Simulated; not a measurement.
# Rh4Zr2, r2SCAN: a self-consistent calculation at fixed positions

Program: an electronic-structure code (development build), plane waves with its own PAW datasets. The cell is a known structure type with other elements put in, then strained and with its atoms displaced. It was generated, and needn't be a real material.

## Input

Lengths are in Å, energies in eV and positions fractional. Keys for the starting density, mixing and convergence are left out.

```yaml
crystal:
  lattice:
    - [-0.002083, 3.623168, 3.598535]
    - [3.628563, 0.033936, 3.562516]
    - [3.66261, 3.621196, -0.000112]
  atoms:
    - { symbol: Rh, position: [0.608672, 0.610572, 0.621624] }
    - { symbol: Rh, position: [0.116402, 0.644466, 0.589938] }
    - { symbol: Rh, position: [0.555583, 0.625771, 0.186995] }
    - { symbol: Rh, position: [0.683117, 0.10112, 0.594457] }
    - { symbol: Zr, position: [0.982925, 0.971475, 0.011414] }
    - { symbol: Zr, position: [0.223992, 0.275314, 0.25815] }
kpoints:
  mp_grid: { grid: [4, 4, 4], shift: [0.5, 0.5, 0.0] }
magnetization:
  spin_polarized: false
scf:
  occupations: { method: fermi_dirac, width: 0.0167 }
  lower_state_search: "off"
hamiltonian:
  pseudopotentials: { kind: paw }
  xc: r2scan
basis:
  ecutwfc: 500
```

## Result

- Free energy: -34052.3320 eV per cell, -5675.3887 eV per atom (its zero depends on the PAW datasets)
- Energy extrapolated to zero smearing: -34052.3282 eV per cell
- Valence electrons: 92
- k-points at the start of the run: 32
- Spin: not polarised

Electrons near each atom are the smooth valence density's integral over a sphere (radii in Å: Rh 1.40, Zr 1.40). The spheres may overlap, only waves up to 11 Å⁻¹ are summed, and the values aren't ionic charges.

| Atom | Electrons |
|---|---|
| Rh 1 | 16.75 |
| Rh 2 | 17.04 |
| Rh 3 | 16.98 |
| Rh 4 | 16.82 |
| Zr 5 | 10.08 |
| Zr 6 | 10.11 |

Long-wave Fourier components of the smooth valence density, as its integral over the cell times exp(-iG·r), in electrons:

| h k l | d, Å | Re | Im |
|---|---|---|---|
| 1 0 0 | 4.185 | -8.98 | 9.12 |
| 1 1 1 | 4.181 | -11.0 | -8.68 |
| 0 0 1 | 4.181 | -19.0 | 2.86 |
| 0 1 0 | 4.129 | -10.3 | 13.9 |
| 0 1 1 | 3.646 | 3.30 | 0.77 |
| 1 0 1 | 3.605 | -4.47 | -0.79 |
| 1 1 0 | 3.580 | 10.6 | 3.00 |
| 1 1 2 | 2.575 | 9.52 | 6.11 |
| 1 0 -1 | 2.568 | 11.0 | -7.52 |
| 2 1 1 | 2.553 | 8.07 | -1.95 |
| 1 -1 0 | 2.552 | 9.57 | 8.16 |
| 1 2 1 | 2.542 | 9.34 | -2.43 |
| 0 1 -1 | 2.528 | 9.18 | -4.77 |
| 0 1 2 | 2.202 | 18.6 | 9.33 |

This state isn't known to be the ground state.
